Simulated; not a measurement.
# Ag2Sm2, PBE: a self-consistent calculation at fixed positions

Program: an electronic-structure code (development build), plane waves with its own PAW datasets. The cell matches entry 1509544 of the Crystallography Open Database, at 0.970 times its volume per atom.

## Input

Lengths are in Å, energies in eV and positions fractional. Keys for the starting density, mixing and convergence are left out.

```yaml
crystal:
  lattice:
    - [3.63600858, 0.0, 0.0]
    - [0.0, 3.63600858, 0.0]
    - [0.0, 0.0, 7.27201716]
  atoms:
    - { symbol: Ag, position: [0.0, 0.0, 0.0] }
    - { symbol: Ag, position: [0.0, 0.0, 0.5] }
    - { symbol: Sm, position: [0.5, 0.5, 0.25] }
    - { symbol: Sm, position: [0.5, 0.5, 0.75] }
kpoints:
  mp_grid: { grid: [5, 5, 3], shift: [0.0, 0.0, 0.5] }
magnetization:
  spin_polarized: true
scf:
  occupations: { method: fermi_dirac }
hamiltonian:
  pseudopotentials: { kind: paw }
  xc: pbe
basis:
  ecutwfc: 420
```

## Result

- Free energy: -31671.3252 eV per cell, -7917.8313 eV per atom (its zero depends on the PAW datasets)
- Energy extrapolated to zero smearing: -31671.0959 eV per cell
- Valence electrons: 70
- k-points at the start of the run: 12
- Spin: collinear
- Total spin moment of the cell: about 12.0 μB

Electrons near each atom are the smooth valence density's integral over a sphere (radii in Å: Ag 1.40, Sm 1.40). The spheres may overlap, only waves up to 11 Å⁻¹ are summed, and the values aren't ionic charges. The spin moments are the program's own, from other spheres that don't overlap.

| Atom | Electrons | Spin moment, μB |
|---|---|---|
| Ag 1 | 18.15 | 0.05 |
| Ag 2 | 18.15 | 0.05 |
| Sm 3 | 13.79 | 5.69 |
| Sm 4 | 13.79 | 5.69 |

Long-wave Fourier components of the smooth valence density, as its integral over the cell times exp(-iG·r), in electrons:

| h k l | d, Å | Re | Im |
|---|---|---|---|
| 0 0 2 | 3.636 | 8.04 | 0.00 |
| 0 1 0 | 3.636 | 8.04 | 0.00 |
| 1 0 0 | 3.636 | 8.04 | 0.00 |
| 0 1 2 | 2.571 | 37.0 | 0.00 |
| 0 1 -2 | 2.571 | 37.0 | 0.00 |
| 1 0 2 | 2.571 | 37.0 | 0.00 |
| 1 0 -2 | 2.571 | 37.0 | 0.00 |
| 1 1 0 | 2.571 | 37.0 | 0.00 |
| 1 -1 0 | 2.571 | 37.0 | 0.00 |
| 1 1 2 | 2.099 | 6.25 | 0.00 |
| 1 1 -2 | 2.099 | 6.25 | 0.00 |
| 1 -1 2 | 2.099 | 6.25 | 0.00 |
| 1 -1 -2 | 2.099 | 6.25 | 0.00 |
| 0 0 4 | 1.818 | 23.0 | 0.00 |

This state isn't known to be the ground state. An open f shell has many self-consistent states, and a run often ends in a higher one.
